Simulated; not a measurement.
# Sc4Bi2, a composed functional: a self-consistent calculation at fixed positions

Program: an electronic-structure code (development build), plane waves with its own PAW datasets. The cell is a known structure type with other elements put in, at an estimated volume. It was generated, and needn't be a real material.

## Input

Lengths are in Å, energies in eV and positions fractional. Keys for the starting density, mixing and convergence are left out.

```yaml
crystal:
  lattice:
    - [4.28164, 0.0, 0.0]
    - [0.0, 4.28164, 0.0]
    - [0.0, 0.0, 7.945081]
  atoms:
    - { symbol: Sc, position: [0.75, 0.25, 0.0] }
    - { symbol: Sc, position: [0.25, 0.75, 0.0] }
    - { symbol: Sc, position: [0.25, 0.25, 0.3452] }
    - { symbol: Sc, position: [0.75, 0.75, 0.6548] }
    - { symbol: Bi, position: [0.25, 0.25, 0.71946] }
    - { symbol: Bi, position: [0.75, 0.75, 0.28054] }
kpoints:
  mp_grid: { grid: [4, 4, 3], shift: [0.5, 0.5, 0.5] }
magnetization:
  spin_polarized: false
scf:
  occupations: { method: fermi_dirac }
  lower_state_search: "off"
hamiltonian:
  pseudopotentials: { kind: paw }
  xc:
    exchange: { pbe: { weight: 1.0, kappa: 0.751, mu: 0.2007 } }
    correlation: pbe
basis:
  ecutwfc: 420
```

## Result

- Free energy: -33247.9499 eV per cell, -5541.3250 eV per atom (its zero depends on the PAW datasets)
- Energy extrapolated to zero smearing: -33247.8538 eV per cell
- Valence electrons: 74
- k-points at the start of the run: 6
- Spin: not polarised

Electrons near each atom are the smooth valence density's integral over a sphere (radii in Å: Sc 1.40, Bi 1.40). The spheres may overlap, only waves up to 11 Å⁻¹ are summed, and the values aren't ionic charges.

| Atom | Electrons |
|---|---|
| Sc 1 | 9.59 |
| Sc 2 | 9.59 |
| Sc 3 | 9.45 |
| Sc 4 | 9.45 |
| Bi 5 | 13.09 |
| Bi 6 | 13.09 |

Long-wave Fourier components of the smooth valence density, as its integral over the cell times exp(-iG·r), in electrons:

| h k l | d, Å | Re | Im |
|---|---|---|---|
| 0 0 1 | 7.945 | 3.64 | 0.00 |
| 0 0 2 | 3.973 | -8.94 | 0.00 |
| 0 1 1 | 3.769 | 6.80 | 0.00 |
| 0 1 -1 | 3.769 | -6.80 | 0.00 |
| 1 0 1 | 3.769 | 6.80 | 0.00 |
| 1 0 -1 | 3.769 | -6.80 | 0.00 |
| 1 1 0 | 3.028 | -16.1 | 0.00 |
| 1 -1 0 | 3.028 | 16.1 | 0.00 |
| 0 1 2 | 2.912 | 5.46 | 0.00 |
| 0 1 -2 | 2.912 | -5.46 | 0.00 |
| 1 0 2 | 2.912 | 5.46 | 0.00 |
| 1 0 -2 | 2.912 | -5.46 | 0.00 |
| 1 1 1 | 2.829 | 21.4 | 0.00 |
| 1 1 -1 | 2.829 | 21.4 | 0.00 |

This state isn't known to be the ground state.
